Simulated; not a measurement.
# Ag4Si4, a composed functional: a self-consistent calculation at fixed positions

Program: an electronic-structure code (development build), plane waves with its own PAW datasets. The cell is a known structure type with other elements put in, at an estimated volume, with no exact symmetry. It was generated, and needn't be a real material.

## Input

Lengths are in Å, energies in eV and positions fractional. Keys for the starting density, mixing and convergence are left out.

```yaml
crystal:
  lattice:
    - [4.98792218, -0.00180102, 0.14208439]
    - [-0.00180102, 5.04502579, 0.09405491]
    - [0.14208439, 0.09405491, 5.12809388]
  atoms:
    - { symbol: Ag, position: [0.160935, 0.166775, 0.09712] }
    - { symbol: Ag, position: [0.361706, 0.833503, 0.603676] }
    - { symbol: Ag, position: [0.582411, 0.336767, 0.845505] }
    - { symbol: Ag, position: [0.804925, 0.630436, 0.317551] }
    - { symbol: Si, position: [0.822767, 0.911034, 0.86091] }
    - { symbol: Si, position: [0.681549, 0.222423, 0.32749] }
    - { symbol: Si, position: [0.321091, 0.651988, 0.163384] }
    - { symbol: Si, position: [0.171607, 0.305776, 0.61768] }
kpoints:
  mp_grid: { grid: [4, 4, 4], shift: [0.0, 0.5, 0.5] }
magnetization:
  spin_polarized: false
scf:
  occupations: { method: fermi_dirac }
  lower_state_search: "off"
hamiltonian:
  pseudopotentials: { kind: paw }
  xc: { exchange: r2scan, correlation: pbe }
basis:
  ecutwfc: 500
```

## Result

- Free energy: -32963.8480 eV per cell, -4120.4810 eV per atom (its zero depends on the PAW datasets)
- Energy extrapolated to zero smearing: -32963.7979 eV per cell
- Valence electrons: 92
- k-points at the start of the run: 32
- Spin: not polarised

Electrons near each atom are the smooth valence density's integral over a sphere (radii in Å: Ag 1.40, Si 1.40). The spheres may overlap, only waves up to 11 Å⁻¹ are summed, and the values aren't ionic charges.

| Atom | Electrons |
|---|---|
| Ag 1 | 18.38 |
| Ag 2 | 18.23 |
| Ag 3 | 18.41 |
| Ag 4 | 18.41 |
| Si 5 | 3.24 |
| Si 6 | 3.60 |
| Si 7 | 3.35 |
| Si 8 | 3.35 |

Long-wave Fourier components of the smooth valence density, as its integral over the cell times exp(-iG·r), in electrons:

| h k l | d, Å | Re | Im |
|---|---|---|---|
| 0 0 1 | 5.119 | 2.75 | -1.62 |
| 0 1 0 | 5.042 | -2.99 | -3.49 |
| 1 0 0 | 4.982 | -10.3 | -2.79 |
| 1 0 1 | 3.675 | 10.4 | -24.4 |
| 0 1 1 | 3.661 | 5.74 | -23.6 |
| 1 -1 0 | 3.548 | 7.05 | -20.5 |
| 1 1 0 | 3.540 | -1.36 | -21.8 |
| 0 1 -1 | 3.528 | -4.34 | -31.7 |
| 1 0 -1 | 3.474 | -1.54 | 19.5 |
| 1 1 1 | 3.006 | -5.36 | 29.7 |
| 1 -1 1 | 2.935 | 16.8 | -20.6 |
| 1 -1 -1 | 2.897 | 19.1 | 13.5 |
| 1 1 -1 | 2.826 | 11.8 | -16.4 |
| 0 0 2 | 2.560 | -5.17 | -2.49 |

This state isn't known to be the ground state.
